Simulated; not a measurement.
# Li3SmPb2, r2SCAN: a self-consistent calculation at fixed positions

Program: an electronic-structure code (development build), plane waves with its own PAW datasets. The cell is a known structure type with other elements put in, then strained and with its atoms displaced. It was generated, and needn't be a real material.

## Input

Lengths are in Å, energies in eV and positions fractional. Keys for the starting density, mixing and convergence are left out.

```yaml
crystal:
  lattice:
    - [2.323889, 3.961661, -0.020512]
    - [-2.260925, 3.925309, 0.002331]
    - [-0.03639, -0.016722, 7.333431]
  atoms:
    - { symbol: Li, position: [0.330156, 0.351189, 0.65408] }
    - { symbol: Li, position: [0.700577, 0.676981, 0.373916] }
    - { symbol: Li, position: [0.018562, 0.048024, 0.482733] }
    - { symbol: Sm, position: [0.894957, 0.100411, 0.976969] }
    - { symbol: Pb, position: [0.448418, 0.228418, 0.231647] }
    - { symbol: Pb, position: [0.711949, 0.653673, 0.707571] }
kpoints:
  mp_grid: { grid: [5, 5, 3], shift: [0.0, 0.5, 0.5] }
magnetization:
  spin_polarized: false
scf:
  occupations: { method: fermi_dirac }
  lower_state_search: standard
hamiltonian:
  pseudopotentials: { kind: paw }
  xc: r2scan
basis:
  ecutwfc: 500
```

## Result

- Free energy: -32710.9786 eV per cell, -5451.8298 eV per atom (its zero depends on the PAW datasets)
- Energy extrapolated to zero smearing: -32710.8748 eV per cell
- Valence electrons: 53
- k-points at the start of the run: 38
- Spin: not polarised

Electrons near each atom are the smooth valence density's integral over a sphere (radii in Å: Li 1.40, Sm 1.40, Pb 1.40). The spheres may overlap, only waves up to 11 Å⁻¹ are summed, and the values aren't ionic charges.

| Atom | Electrons |
|---|---|
| Li 1 | 2.88 |
| Li 2 | 3.03 |
| Li 3 | 2.65 |
| Sm 4 | 13.78 |
| Pb 5 | 12.26 |
| Pb 6 | 12.29 |

Long-wave Fourier components of the smooth valence density, as its integral over the cell times exp(-iG·r), in electrons:

| h k l | d, Å | Re | Im |
|---|---|---|---|
| 0 0 1 | 7.333 | 6.01 | 1.71 |
| 1 0 0 | 3.991 | -2.41 | 13.0 |
| 1 1 0 | 3.943 | -0.34 | 1.30 |
| 0 1 0 | 3.936 | 4.37 | -8.43 |
| 0 0 2 | 3.667 | -5.56 | -3.21 |
| 1 0 -1 | 3.522 | 15.3 | -3.44 |
| 1 0 1 | 3.490 | -2.67 | 10.1 |
| 1 1 -1 | 3.479 | -0.84 | 3.89 |
| 0 1 1 | 3.477 | -3.32 | -13.7 |
| 1 1 1 | 3.466 | 21.7 | 3.45 |
| 0 1 -1 | 3.459 | 20.6 | -2.98 |
| 1 0 -2 | 2.715 | 17.0 | -3.35 |
| 0 1 2 | 2.691 | 10.1 | 1.33 |
| 1 1 -2 | 2.691 | 14.1 | -7.34 |

This state isn't known to be the ground state.
